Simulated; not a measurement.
# Ge2Zr2Se2, r2SCAN0: a self-consistent calculation at fixed positions

Program: an electronic-structure code (development build), plane waves with its own PAW datasets. The cell matches entry 1538436 of the Crystallography Open Database, at 1.030 times its volume per atom.

## Input

Lengths are in Å, energies in eV and positions fractional. Keys for the starting density, mixing and convergence are left out.

```yaml
crystal:
  lattice:
    - [3.72636, 0.0, 0.0]
    - [0.0, 3.72636, 0.0]
    - [0.0, 0.0, 8.321194]
  atoms:
    - { symbol: Ge, position: [0.0, 0.0, 0.0] }
    - { symbol: Ge, position: [0.5, 0.5, 0.0] }
    - { symbol: Zr, position: [0.0, 0.5, 0.268] }
    - { symbol: Zr, position: [0.5, 0.0, 0.732] }
    - { symbol: Se, position: [0.0, 0.5, 0.618] }
    - { symbol: Se, position: [0.5, 0.0, 0.382] }
kpoints:
  mp_grid: { grid: [3, 3, 2], shift: [0, 0, 0] }
magnetization:
  spin_polarized: false
scf:
  occupations: { method: fermi_dirac, width: 0.0583 }
hamiltonian:
  pseudopotentials: { kind: paw }
  xc: r2scan0
basis:
  ecutwfc: 500
```

## Result

The hybrid ran on the mesh above. Its free energy and density were then corrected to a 5×5×2 mesh, by adding the change that an r2SCAN run showed between the two meshes.

- Free energy: -27954.6576 eV per cell, -4659.1096 eV per atom (its zero depends on the PAW datasets)
- Valence electrons: 84
- k-points at the start of the run: 6
- Spin: not polarised

Electrons near each atom are the smooth valence density's integral over a sphere (radii in Å: Ge 1.40, Zr 1.40, Se 1.40). The spheres may overlap, only waves up to 11 Å⁻¹ are summed, and the values aren't ionic charges.

| Atom | Electrons |
|---|---|
| Ge 1 | 13.22 |
| Ge 2 | 13.22 |
| Zr 3 | 9.86 |
| Zr 4 | 9.86 |
| Se 5 | 15.29 |
| Se 6 | 15.29 |

Long-wave Fourier components of the smooth valence density, as its integral over the cell times exp(-iG·r), in electrons:

| h k l | d, Å | Re | Im |
|---|---|---|---|
| 0 0 1 | 8.321 | 1.75 | 0.00 |
| 0 0 2 | 4.161 | 9.42 | 0.00 |
| 0 1 1 | 3.401 | 0.00 | -2.64 |
| 0 1 -1 | 3.401 | 0.00 | 2.64 |
| 1 0 1 | 3.401 | 0.00 | 2.64 |
| 1 0 -1 | 3.401 | 0.00 | -2.64 |
| 0 1 2 | 2.776 | 0.00 | 18.3 |
| 0 1 -2 | 2.776 | 0.00 | -18.3 |
| 1 0 2 | 2.776 | 0.00 | -18.3 |
| 1 0 -2 | 2.776 | 0.00 | 18.3 |
| 0 0 3 | 2.774 | 34.3 | 0.00 |
| 1 1 0 | 2.635 | -11.9 | 0.00 |
| 1 -1 0 | 2.635 | -11.9 | 0.00 |
| 1 1 1 | 2.512 | 32.6 | 0.00 |

This state isn't known to be the ground state.
